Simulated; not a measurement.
# Ag3Bi3Se6, PBE: a self-consistent calculation at fixed positions

Program: an electronic-structure code (development build), plane waves with its own PAW datasets. The cell is a slab in vacuum. It was generated, and needn't be a real material.

## Input

Lengths are in Å, energies in eV and positions fractional. Keys for the starting density, mixing and convergence are left out.

```yaml
crystal:
  lattice:
    - [4.144034, 0.0, 0.0]
    - [-2.627082, -20.010991, 0.0]
    - [0.0, 0.0, 16.304744]
  atoms:
    - { symbol: Ag, position: [0.096486, 0.996955, 0.02844] }
    - { symbol: Bi, position: [0.248695, 0.489664, 0.140014] }
    - { symbol: Ag, position: [0.880865, 0.649599, 0.103693] }
    - { symbol: Ag, position: [0.679769, 0.304484, 0.168413] }
    - { symbol: Bi, position: [0.067175, 0.128288, 0.199844] }
    - { symbol: Bi, position: [0.378686, 0.822563, 0.067562] }
    - { symbol: Se, position: [0.175475, 0.249608, 0.070328] }
    - { symbol: Se, position: [0.402731, 0.70918, 0.173775] }
    - { symbol: Se, position: [0.058712, 0.892518, 0.167298] }
    - { symbol: Se, position: [0.626105, 0.054267, 0.102257] }
    - { symbol: Se, position: [0.741088, 0.388437, 0.037575] }
    - { symbol: Se, position: [0.433635, 0.573985, 0.023253] }
kpoints:
  mp_grid: { grid: [5, 1, 1], shift: [0.0, 0.0, 0.0] }
magnetization:
  spin_polarized: false
scf:
  occupations: { method: fermi_dirac }
  lower_state_search: "off"
hamiltonian:
  pseudopotentials: { kind: paw }
  xc: pbe
basis:
  ecutwfc: 420
```

## Result

- Free energy: -92771.3942 eV per cell, -7730.9495 eV per atom (its zero depends on the PAW datasets)
- Energy extrapolated to zero smearing: -92771.2322 eV per cell
- Valence electrons: 198
- k-points at the start of the run: 3
- Spin: not polarised

Electrons near each atom are the smooth valence density's integral over a sphere (radii in Å: Ag 1.40, Bi 1.40, Se 1.40). The spheres may overlap, only waves up to 11 Å⁻¹ are summed, and the values aren't ionic charges.

| Atom | Electrons |
|---|---|
| Ag 1 | 17.89 |
| Bi 2 | 12.66 |
| Ag 3 | 17.98 |
| Ag 4 | 17.85 |
| Bi 5 | 12.61 |
| Bi 6 | 12.67 |
| Se 7 | 14.65 |
| Se 8 | 14.84 |
| Se 9 | 14.78 |
| Se 10 | 14.91 |
| Se 11 | 14.64 |
| Se 12 | 14.88 |

Long-wave Fourier components of the smooth valence density, as its integral over the cell times exp(-iG·r), in electrons:

| h k l | d, Å | Re | Im |
|---|---|---|---|
| 0 1 0 | 20.011 | 0.38 | 0.42 |
| 0 0 1 | 16.305 | 142 | -112 |
| 0 1 1 | 12.640 | -3.68 | -1.43 |
| 0 1 -1 | 12.640 | -2.85 | 5.54 |
| 0 2 0 | 10.005 | 1.48 | -5.79 |
| 0 2 1 | 8.528 | 4.84 | 10.2 |
| 0 2 -1 | 8.528 | 15.3 | -14.3 |
| 0 0 2 | 8.152 | 33.1 | -133 |
| 0 1 2 | 7.550 | -3.91 | 2.67 |
| 0 1 -2 | 7.550 | -10.2 | 1.58 |
| 0 3 0 | 6.670 | 29.9 | 8.45 |
| 0 2 2 | 6.320 | 20.9 | 11.5 |
| 0 2 -2 | 6.320 | 28.6 | -5.75 |
| 0 3 1 | 6.174 | 27.3 | -1.48 |

This state isn't known to be the ground state.
